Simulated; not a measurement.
# Bi2O4CuSm, r2SCAN: a self-consistent calculation at fixed positions

Program: an electronic-structure code (development build), plane waves with its own PAW datasets. The cell is a slab in vacuum. It was generated, and needn't be a real material.

## Input

Lengths are in Å, energies in eV and positions fractional. Keys for the starting density, mixing and convergence are left out.

```yaml
crystal:
  lattice:
    - [8.975575, 0.0, 0.0]
    - [0.143565, 3.663267, 0.0]
    - [0.0, 0.0, 19.00428888]
  atoms:
    - { symbol: Bi, position: [0.734469, 0.497767, 0.54869895] }
    - { symbol: Bi, position: [0.257076, 0.48628, 0.5488882] }
    - { symbol: O, position: [0.86174, 0.483506, 0.44905797] }
    - { symbol: O, position: [0.845169, 0.995788, 0.55273254] }
    - { symbol: O, position: [0.140735, 0.51006, 0.44726746] }
    - { symbol: O, position: [0.13298, 0.006547, 0.54573834] }
    - { symbol: Cu, position: [0.492362, 0.99263, 0.44948256], spin: 1.0 }
    - { symbol: Sm, position: [0.99088, 0.020658, 0.45685116], spin: 5.0 }
kpoints:
  mp_grid: { grid: [2, 5, 1], shift: [0.0, 0.5, 0.0] }
magnetization:
  spin_polarized: true
scf:
  occupations: { method: fermi_dirac }
hamiltonian:
  pseudopotentials: { kind: paw }
  xc: r2scan
efield:
  axis: 3
  dipole_correction: true
basis:
  ecutwfc: 500
```

## Result

- Free energy: -41983.0499 eV per cell, -5247.8812 eV per atom (its zero depends on the PAW datasets)
- Energy extrapolated to zero smearing: -41983.0225 eV per cell
- Valence electrons: 89
- k-points at the start of the run: 6
- Spin: collinear
- Total spin moment of the cell: about 4.9 μB

Electrons near each atom are the smooth valence density's integral over a sphere (radii in Å: Bi 1.40, O 0.95, Cu 1.40, Sm 1.40). The spheres may overlap, only waves up to 11 Å⁻¹ are summed, and the values aren't ionic charges. The spin moments are the program's own, from other spheres that don't overlap.

| Atom | Electrons | Spin moment, μB |
|---|---|---|
| Bi 1 | 12.85 | 0.00 |
| Bi 2 | 12.78 | 0.00 |
| O 3 | 5.76 | -0.05 |
| O 4 | 5.79 | -0.01 |
| O 5 | 5.68 | -0.06 |
| O 6 | 5.78 | -0.01 |
| Cu 7 | 18.02 | -0.01 |
| Sm 8 | 14.14 | 4.73 |

Long-wave Fourier components of the smooth valence density, as its integral over the cell times exp(-iG·r), in electrons:

| h k l | d, Å | Re | Im |
|---|---|---|---|
| 0 0 1 | 19.004 | -83.8 | -1.46 |
| 0 0 2 | 9.502 | 69.2 | 3.05 |
| 1 0 0 | 8.969 | 9.08 | 0.31 |
| 1 0 1 | 8.111 | -9.09 | 0.87 |
| 1 0 -1 | 8.111 | -8.18 | -1.39 |
| 1 0 2 | 6.522 | 8.18 | -2.07 |
| 1 0 -2 | 6.522 | 6.59 | 2.31 |
| 0 0 3 | 6.335 | -48.2 | -4.73 |
| 1 0 3 | 5.174 | -6.55 | 3.17 |
| 1 0 -3 | 5.174 | -4.65 | -3.03 |
| 0 0 4 | 4.751 | 24.7 | 6.24 |
| 2 0 0 | 4.484 | 2.41 | 1.45 |
| 2 0 1 | 4.364 | -1.51 | -15.8 |
| 2 0 -1 | 4.364 | -3.51 | 13.2 |

This state isn't known to be the ground state. An open f shell has many self-consistent states, and a run often ends in a higher one.
